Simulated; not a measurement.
# B2Tm, PBEsol: a self-consistent calculation at fixed positions

Program: an electronic-structure code (development build), plane waves with its own PAW datasets. The cell matches entry 1510846 of the Crystallography Open Database, at 0.971 times its volume per atom.

## Input

Lengths are in Å, energies in eV and positions fractional. Keys for the starting density, mixing and convergence are left out.

```yaml
crystal:
  lattice:
    - [1.612582, 2.79307, 0.0]
    - [-1.612582, 2.79307, 0.0]
    - [0.0, 0.0, 3.71033]
  atoms:
    - { symbol: B, position: [0.3333, 0.3334, 0.5] }
    - { symbol: B, position: [0.6666, 0.6667, 0.5] }
    - { symbol: Tm, position: [0.0, 0.0, 0.0] }
kpoints:
  mp_grid: { grid: [6, 6, 5], shift: [0.0, 0.0, 0.0] }
magnetization:
  spin_polarized: false
scf:
  occupations: { method: fermi_dirac, width: 0.0303 }
  lower_state_search: "off"
hamiltonian:
  pseudopotentials: { kind: paw }
  xc: pbesol
basis:
  ecutwfc: 420
```

## Result

- Free energy: -13102.0266 eV per cell, -4367.3422 eV per atom (its zero depends on the PAW datasets)
- Energy extrapolated to zero smearing: -13102.0140 eV per cell
- Valence electrons: 29
- k-points at the start of the run: 39
- Spin: not polarised

Electrons near each atom are the smooth valence density's integral over a sphere (radii in Å: B 1.15, Tm 1.40). The spheres may overlap, only waves up to 11 Å⁻¹ are summed, and the values aren't ionic charges.

| Atom | Electrons |
|---|---|
| B 1 | 3.01 |
| B 2 | 3.01 |
| Tm 3 | 21.24 |

Long-wave Fourier components of the smooth valence density, as its integral over the cell times exp(-iG·r), in electrons:

| h k l | d, Å | Re | Im |
|---|---|---|---|
| 0 0 1 | 3.710 | 13.9 | 0.00 |
| 0 1 0 | 2.793 | 13.8 | 0.00 |
| 1 0 0 | 2.793 | 13.8 | 0.00 |
| 1 1 0 | 2.793 | 13.8 | 0.00 |
| 0 1 1 | 2.232 | 13.5 | 0.00 |
| 0 1 -1 | 2.232 | 13.5 | 0.00 |
| 1 0 1 | 2.232 | 13.5 | 0.00 |
| 1 0 -1 | 2.232 | 13.5 | 0.00 |
| 1 1 1 | 2.232 | 13.5 | 0.00 |
| 1 1 -1 | 2.232 | 13.5 | 0.00 |
| 0 0 2 | 1.855 | 11.2 | 0.00 |
| 1 -1 0 | 1.613 | 9.14 | 0.00 |
| 1 2 0 | 1.613 | 9.14 | 0.00 |
| 2 1 0 | 1.613 | 9.14 | 0.00 |

This state isn't known to be the ground state.
